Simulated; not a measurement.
# LuB2Ir3, r2SCAN: a self-consistent calculation at fixed positions

Program: an electronic-structure code (development build), plane waves with its own PAW datasets. The cell is a known structure type with other elements put in, then strained and with its atoms displaced. It was generated, and needn't be a real material.

## Input

Lengths are in Å, energies in eV and positions fractional. Keys for the starting density, mixing and convergence are left out.

```yaml
crystal:
  lattice:
    - [5.200944, -0.072003, 0.020266]
    - [-2.662828, 4.520203, -0.074854]
    - [0.012403, -0.045738, 3.25792]
  atoms:
    - { symbol: Lu, position: [0.985923, 0.010022, 0.99705] }
    - { symbol: B, position: [0.333168, 0.661425, 0.974327] }
    - { symbol: B, position: [0.645545, 0.339938, 0.970184] }
    - { symbol: Ir, position: [0.49749, 0.987266, 0.487352] }
    - { symbol: Ir, position: [0.514204, 0.498502, 0.456331] }
    - { symbol: Ir, position: [0.042735, 0.492377, 0.522715] }
kpoints:
  mp_grid: { grid: [4, 4, 6], shift: [0.0, 0.5, 0.5] }
magnetization:
  spin_polarized: false
scf:
  occupations: { method: fermi_dirac }
  lower_state_search: "off"
hamiltonian:
  pseudopotentials: { kind: paw }
  xc: r2scan
basis:
  ecutwfc: 500
```

## Result

- Free energy: -50906.1458 eV per cell, -8484.3576 eV per atom (its zero depends on the PAW datasets)
- Energy extrapolated to zero smearing: -50906.1073 eV per cell
- Valence electrons: 82
- k-points at the start of the run: 48
- Spin: not polarised

Electrons near each atom are the smooth valence density's integral over a sphere (radii in Å: Lu 1.40, B 1.15, Ir 1.40). The spheres may overlap, only waves up to 11 Å⁻¹ are summed, and the values aren't ionic charges.

| Atom | Electrons |
|---|---|
| Lu 1 | 22.99 |
| B 2 | 3.46 |
| B 3 | 3.16 |
| Ir 4 | 16.58 |
| Ir 5 | 16.69 |
| Ir 6 | 16.71 |

Long-wave Fourier components of the smooth valence density, as the integral over the cell of the density times exp(-iG·r), in electrons:

| h k l | d, Å | Re | Im |
|---|---|---|---|
| 1 -1 0 | 4.552 | 6.09 | 6.73 |
| 0 1 0 | 4.482 | 5.12 | -0.99 |
| 1 0 0 | 4.444 | 4.61 | -0.87 |
| 0 0 1 | 3.257 | -10.7 | -1.35 |
| 1 -1 1 | 2.675 | 22.9 | -2.93 |
| 0 1 -1 | 2.671 | 23.0 | -1.70 |
| 1 0 -1 | 2.637 | 22.7 | -1.35 |
| 1 -1 -1 | 2.623 | 23.7 | 2.68 |
| 1 -2 0 | 2.622 | 8.27 | 2.71 |
| 1 0 1 | 2.617 | 23.6 | 7.28 |
| 0 1 1 | 2.600 | 22.8 | -0.68 |
| 2 -1 0 | 2.600 | 10.2 | 10.1 |
| 1 1 0 | 2.560 | 9.19 | 0.94 |
| 2 -2 0 | 2.276 | 32.1 | -2.54 |

This state isn't known to be the ground state.
